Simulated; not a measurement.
# Cl4Sr2, r2SCAN: a self-consistent calculation at fixed positions

Program: an electronic-structure code (development build), plane waves with its own PAW datasets. The cell is a known structure type with other elements put in, at an estimated volume. It was generated, and needn't be a real material.

## Input

Lengths are in Å, energies in eV and positions fractional. Keys for the starting density, mixing and convergence are left out.

```yaml
crystal:
  lattice:
    - [6.525979, 0.0, 0.0]
    - [0.0, 6.81045, 0.0]
    - [0.0, 0.0, 4.303737]
  atoms:
    - { symbol: Cl, position: [0.275, 0.325, 0.0] }
    - { symbol: Cl, position: [0.725, 0.675, 0.0] }
    - { symbol: Cl, position: [0.775, 0.175, 0.5] }
    - { symbol: Cl, position: [0.225, 0.825, 0.5] }
    - { symbol: Sr, position: [0.0, 0.0, 0.0] }
    - { symbol: Sr, position: [0.5, 0.5, 0.5] }
kpoints:
  mp_grid: { grid: [3, 3, 4], shift: [0.5, 0.5, 0.0] }
magnetization:
  spin_polarized: false
scf:
  occupations: { method: fermi_dirac, width: 0.0132 }
  lower_state_search: "off"
hamiltonian:
  pseudopotentials: { kind: paw }
  xc: r2scan
basis:
  ecutwfc: 500
```

## Result

- Free energy: -11461.0808 eV per cell, -1910.1801 eV per atom (its zero depends on the PAW datasets)
- Energy extrapolated to zero smearing: -11461.0808 eV per cell
- Valence electrons: 48
- k-points at the start of the run: 12
- Spin: not polarised

Electrons near each atom are the smooth valence density's integral over a sphere (radii in Å: Cl 1.28, Sr 1.40). The spheres may overlap, only waves up to 11 Å⁻¹ are summed, and the values aren't ionic charges.

| Atom | Electrons |
|---|---|
| Cl 1 | 6.28 |
| Cl 2 | 6.28 |
| Cl 3 | 6.28 |
| Cl 4 | 6.28 |
| Sr 5 | 8.01 |
| Sr 6 | 8.01 |

Long-wave Fourier components of the smooth valence density, as its integral over the cell times exp(-iG·r), in electrons:

| h k l | d, Å | Re | Im |
|---|---|---|---|
| 1 1 0 | 4.712 | 15.0 | 0.00 |
| 1 -1 0 | 4.712 | 15.0 | 0.00 |
| 0 1 1 | 3.638 | 3.09 | 0.00 |
| 0 1 -1 | 3.638 | 3.09 | 0.00 |
| 1 0 1 | 3.593 | 8.32 | 0.00 |
| 1 0 -1 | 3.593 | 8.32 | 0.00 |
| 0 2 0 | 3.405 | 0.85 | 0.00 |
| 2 0 0 | 3.263 | -4.83 | 0.00 |
| 1 1 1 | 3.178 | -13.6 | 0.00 |
| 1 1 -1 | 3.178 | -13.6 | 0.00 |
| 1 -1 1 | 3.178 | 13.6 | 0.00 |
| 1 -1 -1 | 3.178 | 13.6 | 0.00 |
| 1 2 0 | 3.019 | 11.5 | 0.00 |
| 1 -2 0 | 3.019 | -11.5 | 0.00 |

This state isn't known to be the ground state.
